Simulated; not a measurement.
# Mo2O8Cs4Na2, a composed functional: a self-consistent calculation at fixed positions

Program: an electronic-structure code (development build), plane waves with its own PAW datasets. The cell is a slab in vacuum. It was generated, and needn't be a real material.

## Input

Lengths are in Å, energies in eV and positions fractional. Keys for the starting density, mixing and convergence are left out.

```yaml
crystal:
  lattice:
    - [8.735176, 0.0, 0.0]
    - [-0.27746, -8.359331, 0.0]
    - [0.0, 0.0, 11.895545]
  atoms:
    - { symbol: Mo, position: [0.658666, 0.229155, 0.306953] }
    - { symbol: Mo, position: [0.120361, 0.74486, 0.271498] }
    - { symbol: O, position: [0.659391, 0.434464, 0.307724] }
    - { symbol: O, position: [0.11244, 0.541962, 0.271889] }
    - { symbol: Cs, position: [0.414436, 0.499661, 0.121984] }
    - { symbol: Cs, position: [0.869623, 0.492975, 0.087207] }
    - { symbol: O, position: [0.292395, 0.17729, 0.035112] }
    - { symbol: O, position: [0.989298, 0.817182, 0.17941] }
    - { symbol: Na, position: [0.450225, 0.014863, 0.147829] }
    - { symbol: Na, position: [0.835521, 0.971968, 0.06147] }
    - { symbol: O, position: [0.582974, 0.830487, 0.041272] }
    - { symbol: O, position: [0.47382, 0.156274, 0.333688] }
    - { symbol: O, position: [0.702396, 0.161377, 0.172975] }
    - { symbol: O, position: [0.297126, 0.820267, 0.242699] }
    - { symbol: Cs, position: [0.686578, 0.80496, 0.324888] }
    - { symbol: Cs, position: [0.09188, 0.17591, 0.255772] }
kpoints:
  mp_grid: { grid: [2, 2, 1], shift: [0.5, 0.0, 0.0] }
magnetization:
  spin_polarized: false
scf:
  occupations: { method: fermi_dirac }
  lower_state_search: "off"
hamiltonian:
  pseudopotentials: { kind: paw }
  xc: { exchange: r2scan, correlation: pbe }
basis:
  ecutwfc: 500
```

## Result

- Free energy: -40200.5123 eV per cell, -2512.5320 eV per atom (its zero depends on the PAW datasets)
- Energy extrapolated to zero smearing: -40200.2562 eV per cell
- Valence electrons: 130
- k-points at the start of the run: 2
- Spin: not polarised

Electrons near each atom are the smooth valence density's integral over a sphere (radii in Å: Mo 1.40, O 0.95, Cs 1.40, Na 1.40). The spheres may overlap, only waves up to 11 Å⁻¹ are summed, and the values aren't ionic charges.

| Atom | Electrons |
|---|---|
| Mo 1 | 14.26 |
| Mo 2 | 14.61 |
| O 3 | 5.80 |
| O 4 | 5.83 |
| Cs 5 | 6.69 |
| Cs 6 | 6.69 |
| O 7 | 5.39 |
| O 8 | 5.84 |
| Na 9 | 8.35 |
| Na 10 | 8.22 |
| O 11 | 5.42 |
| O 12 | 5.75 |
| O 13 | 5.80 |
| O 14 | 5.84 |
| Cs 15 | 6.70 |
| Cs 16 | 6.70 |

Long-wave Fourier components of the smooth valence density, as its integral over the cell times exp(-iG·r), in electrons:

| h k l | d, Å | Re | Im |
|---|---|---|---|
| 0 0 1 | 11.896 | 27.1 | -97.4 |
| 1 0 0 | 8.730 | -8.52 | 8.63 |
| 0 1 0 | 8.359 | 14.9 | 0.63 |
| 1 0 1 | 7.038 | 2.47 | 3.79 |
| 1 0 -1 | 7.038 | -4.33 | -3.02 |
| 0 1 1 | 6.840 | 9.96 | -4.72 |
| 0 1 -1 | 6.840 | 7.70 | 12.0 |
| 1 -1 0 | 6.141 | -20.1 | -14.7 |
| 0 0 2 | 5.948 | -38.1 | -14.0 |
| 1 1 0 | 5.940 | 2.16 | 20.9 |
| 1 -1 1 | 5.456 | -9.16 | 31.4 |
| 1 -1 -1 | 5.456 | 23.8 | -16.1 |
| 1 1 1 | 5.314 | 8.74 | -11.1 |
| 1 1 -1 | 5.314 | -29.0 | 9.36 |

This state isn't known to be the ground state.
